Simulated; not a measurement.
# Ti8O15, r2SCAN +U: a self-consistent calculation at fixed positions

Program: an electronic-structure code (development build), plane waves with its own PAW datasets. The cell is a crystal's, with a point defect. It was generated, and needn't be a real material.

## Input

Lengths are in Å, energies in eV and positions fractional. Keys for the starting density, mixing and convergence are left out.

```yaml
crystal:
  lattice:
    - [4.6157155, 4.6157155, 0.0]
    - [-4.6157155, 4.6157155, 0.0]
    - [0.0, 0.0, 5.95427299]
  atoms:
    - { symbol: Ti, position: [0.0, 0.0, 0.0] }
    - { symbol: Ti, position: [0.0, 0.0, 0.5] }
    - { symbol: Ti, position: [0.5, 0.5, 0.0] }
    - { symbol: Ti, position: [0.5, 0.5, 0.5] }
    - { symbol: Ti, position: [0.5, 0.0, 0.25] }
    - { symbol: Ti, position: [0.5, 0.0, 0.75] }
    - { symbol: Ti, position: [0.0, 0.5, 0.25] }
    - { symbol: Ti, position: [0.0, 0.5, 0.75] }
    - { symbol: O, position: [0.304, 0.0, 0.0] }
    - { symbol: O, position: [0.304, 0.0, 0.5] }
    - { symbol: O, position: [0.804, 0.5, 0.0] }
    - { symbol: O, position: [0.804, 0.5, 0.5] }
    - { symbol: O, position: [0.696, 0.0, 0.0] }
    - { symbol: O, position: [0.696, 0.0, 0.5] }
    - { symbol: O, position: [0.196, 0.5, 0.0] }
    - { symbol: O, position: [0.196, 0.5, 0.5] }
    - { symbol: O, position: [0.5, 0.696, 0.25] }
    - { symbol: O, position: [0.5, 0.696, 0.75] }
    - { symbol: O, position: [0.0, 0.196, 0.25] }
    - { symbol: O, position: [0.0, 0.196, 0.75] }
    - { symbol: O, position: [0.5, 0.304, 0.25] }
    - { symbol: O, position: [0.5, 0.304, 0.75] }
    - { symbol: O, position: [0.0, 0.804, 0.25] }
kpoints:
  mp_grid: { grid: [3, 3, 3], shift: [0.0, 0.0, 0.5] }
magnetization:
  spin_polarized: true
  initial_magnetization: 1.0
scf:
  occupations: { method: gaussian, width: 0.0751 }
hamiltonian:
  pseudopotentials: { kind: paw }
  xc: r2scan
  hubbard:
    projectors: all-electron-ortho-atomic
    sites: [{ species: Ti, l: d, u_eff: 5.92 }]
basis:
  ecutwfc: 500
total_charge: 1
```

## Result

- Free energy: -28571.9784 eV per cell, -1242.2599 eV per atom (its zero depends on the PAW datasets)
- Energy extrapolated to zero smearing: -28571.9784 eV per cell
- Valence electrons: 185
- k-points at the start of the run: 8
- Spin: collinear
- Total spin moment of the cell: about -1.0 μB

Electrons near each atom are the smooth valence density's integral over a sphere (radii in Å: Ti 1.40, O 0.95). The spheres may overlap, only waves up to 11 Å⁻¹ are summed, and the values aren't ionic charges. The spin moments are the program's own, from other spheres that don't overlap.

| Atom | Electrons | Spin moment, μB |
|---|---|---|
| Ti 1 | 11.37 | -0.22 |
| Ti 2 | 11.37 | -0.22 |
| Ti 3 | 11.61 | 0.00 |
| Ti 4 | 11.61 | 0.00 |
| Ti 5 | 11.60 | 0.00 |
| Ti 6 | 11.62 | 0.00 |
| Ti 7 | 11.61 | -0.01 |
| Ti 8 | 11.38 | -0.09 |
| O 9 | 5.83 | 0.01 |
| O 10 | 5.83 | 0.01 |
| O 11 | 5.82 | 0.00 |
| O 12 | 5.82 | 0.00 |
| O 13 | 5.83 | 0.01 |
| O 14 | 5.83 | 0.01 |
| O 15 | 5.82 | 0.00 |
| O 16 | 5.82 | 0.00 |
| O 17 | 5.83 | 0.00 |
| O 18 | 5.84 | 0.00 |
| O 19 | 5.80 | 0.03 |
| O 20 | 5.81 | 0.04 |
| O 21 | 5.83 | 0.00 |
| O 22 | 5.83 | 0.00 |
| O 23 | 5.83 | 0.03 |

Long-wave Fourier components of the smooth valence density, as its integral over the cell times exp(-iG·r), in electrons:

| h k l | d, Å | Re | Im |
|---|---|---|---|
| 0 1 0 | 6.528 | -1.90 | -5.49 |
| 1 0 0 | 6.528 | -5.88 | 0.00 |
| 0 0 1 | 5.954 | 0.00 | -5.76 |
| 1 1 0 | 4.616 | -1.77 | -5.20 |
| 1 -1 0 | 4.616 | -1.77 | 5.20 |
| 0 1 1 | 4.399 | 5.18 | -1.80 |
| 0 1 -1 | 4.399 | -5.18 | 1.80 |
| 1 0 1 | 4.399 | 0.00 | -5.45 |
| 1 0 -1 | 4.399 | 0.00 | 5.45 |
| 1 1 1 | 3.648 | 4.84 | -1.69 |
| 1 1 -1 | 3.648 | -4.84 | 1.69 |
| 1 -1 1 | 3.648 | -4.84 | -1.69 |
| 1 -1 -1 | 3.648 | 4.84 | 1.69 |
| 0 2 0 | 3.264 | 71.5 | -3.02 |

This state isn't known to be the ground state.
